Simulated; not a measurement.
# Ce2Li2, PBE: a self-consistent calculation at fixed positions

Program: an electronic-structure code (development build), plane waves with its own PAW datasets. The cell is a slab in vacuum. It was generated, and needn't be a real material.

## Input

Lengths are in Å, energies in eV and positions fractional. Keys for the starting density, mixing and convergence are left out.

```yaml
crystal:
  lattice:
    - [3.630263, 0.0, 0.0]
    - [-0.060219, -3.606927, 0.0]
    - [0.0, 0.0, 16.069538]
  atoms:
    - { symbol: Ce, position: [0.990096, 0.007724, 0.058343] }
    - { symbol: Ce, position: [0.991413, 0.007945, 0.284463] }
    - { symbol: Li, position: [0.453354, 0.487793, 0.167934] }
    - { symbol: Li, position: [0.435172, 0.455913, 0.394565] }
kpoints:
  mp_grid: { grid: [5, 5, 1], shift: [0.5, 0.5, 0.0] }
magnetization:
  spin_polarized: false
scf:
  occupations: { method: fermi_dirac }
  lower_state_search: "off"
hamiltonian:
  pseudopotentials: { kind: paw }
  xc: pbe
basis:
  ecutwfc: 420
```

## Result

- Free energy: -13557.9583 eV per cell, -3389.4896 eV per atom (its zero depends on the PAW datasets)
- Energy extrapolated to zero smearing: -13557.6517 eV per cell
- Valence electrons: 30
- k-points at the start of the run: 13
- Spin: not polarised

Electrons near each atom are the smooth valence density's integral over a sphere (radii in Å: Ce 1.40, Li 1.40). The spheres may overlap, only waves up to 11 Å⁻¹ are summed, and the values aren't ionic charges.

| Atom | Electrons |
|---|---|
| Ce 1 | 9.35 |
| Ce 2 | 9.38 |
| Li 3 | 2.85 |
| Li 4 | 2.58 |

Long-wave Fourier components of the smooth valence density, as its integral over the cell times exp(-iG·r), in electrons:

| h k l | d, Å | Re | Im |
|---|---|---|---|
| 0 0 1 | 16.070 | 7.42 | -19.8 |
| 0 0 2 | 8.035 | -2.52 | -2.40 |
| 0 0 3 | 5.356 | 7.54 | -3.05 |
| 0 0 4 | 4.017 | 2.07 | -9.10 |
| 1 0 0 | 3.630 | 7.98 | -0.69 |
| 0 1 0 | 3.607 | 7.73 | -1.26 |
| 1 0 1 | 3.541 | 3.92 | -4.31 |
| 1 0 -1 | 3.541 | 5.07 | 5.44 |
| 0 1 1 | 3.519 | 3.64 | -4.56 |
| 0 1 -1 | 3.519 | 5.34 | 4.83 |
| 1 0 2 | 3.308 | 0.00 | -1.34 |
| 1 0 -2 | 3.308 | -0.67 | 1.60 |
| 0 1 2 | 3.291 | 0.00 | -1.44 |
| 0 1 -2 | 3.291 | -0.61 | 1.51 |

This state isn't known to be the ground state.
